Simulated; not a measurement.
# Ag6I2S2, a composed functional: a self-consistent calculation at fixed positions

Program: an electronic-structure code (development build), plane waves with its own PAW datasets. The cell is a crystal's, with a point defect. It was generated, and needn't be a real material.

## Input

Lengths are in Å, energies in eV and positions fractional. Keys for the starting density, mixing and convergence are left out.

```yaml
crystal:
  lattice:
    - [4.935472, -0.020876, -4.893859]
    - [-0.027846, 4.904067, -0.006971]
    - [4.967647, -0.034817, 4.926034]
  atoms:
    - { symbol: Ag, position: [0.247229, 0.442302, 0.238193] }
    - { symbol: I, position: [0.741701, 0.42811, 0.792819] }
    - { symbol: Ag, position: [0.30117, 0.485469, 0.706158] }
    - { symbol: Ag, position: [0.829734, 0.494173, 0.217082] }
    - { symbol: Ag, position: [0.462913, 0.005503, 0.947246] }
    - { symbol: Ag, position: [0.957144, 0.038064, 0.473171] }
    - { symbol: I, position: [0.02608, 0.001047, 0.983271] }
    - { symbol: Ag, position: [0.511455, 0.990566, 0.470001] }
    - { symbol: S, position: [0.00754, 0.534714, 0.524385] }
    - { symbol: S, position: [0.508002, 0.520177, 0.041541] }
kpoints:
  mp_grid: { grid: [3, 4, 3], shift: [0.0, 0.0, 0.0] }
magnetization:
  spin_polarized: false
scf:
  occupations: { method: tetrahedron }
  lower_state_search: "off"
hamiltonian:
  pseudopotentials: { kind: paw }
  xc: { exchange: r2scan, correlation: pbesol }
basis:
  ecutwfc: 500
```

## Result

- Free energy: -62564.0745 eV per cell, -6256.4075 eV per atom (its zero depends on the PAW datasets)
- Valence electrons: 160
- k-points at the start of the run: 19
- Spin: not polarised

Electrons near each atom are the smooth valence density's integral over a sphere (radii in Å: Ag 1.40, I 1.40, S 1.32). The spheres may overlap, only waves up to 11 Å⁻¹ are summed, and the values aren't ionic charges.

| Atom | Electrons |
|---|---|
| Ag 1 | 18.04 |
| I 2 | 15.17 |
| Ag 3 | 17.94 |
| Ag 4 | 17.99 |
| Ag 5 | 17.97 |
| Ag 6 | 17.98 |
| I 7 | 15.12 |
| Ag 8 | 17.89 |
| S 9 | 5.49 |
| S 10 | 5.61 |

Long-wave Fourier components of the smooth valence density, as its integral over the cell times exp(-iG·r), in electrons:

| h k l | d, Å | Re | Im |
|---|---|---|---|
| 0 0 1 | 6.995 | 1.26 | -2.53 |
| 1 0 0 | 6.950 | -0.22 | -4.17 |
| 1 0 1 | 4.951 | -4.75 | -16.1 |
| 1 0 -1 | 4.910 | -8.29 | 13.6 |
| 0 1 0 | 4.904 | -6.47 | -15.6 |
| 0 1 -1 | 4.034 | -5.84 | -4.70 |
| 1 -1 0 | 4.018 | -5.26 | 6.45 |
| 0 1 1 | 3.997 | -5.00 | 4.97 |
| 1 1 0 | 3.996 | -5.19 | 0.12 |
| 1 -1 1 | 3.504 | 4.80 | -21.2 |
| 0 0 2 | 3.498 | 6.10 | 8.89 |
| 2 0 0 | 3.475 | 11.6 | 25.4 |
| 1 1 -1 | 3.474 | 5.23 | -29.6 |
| 1 -1 -1 | 3.465 | 0.43 | -20.0 |

This state isn't known to be the ground state.
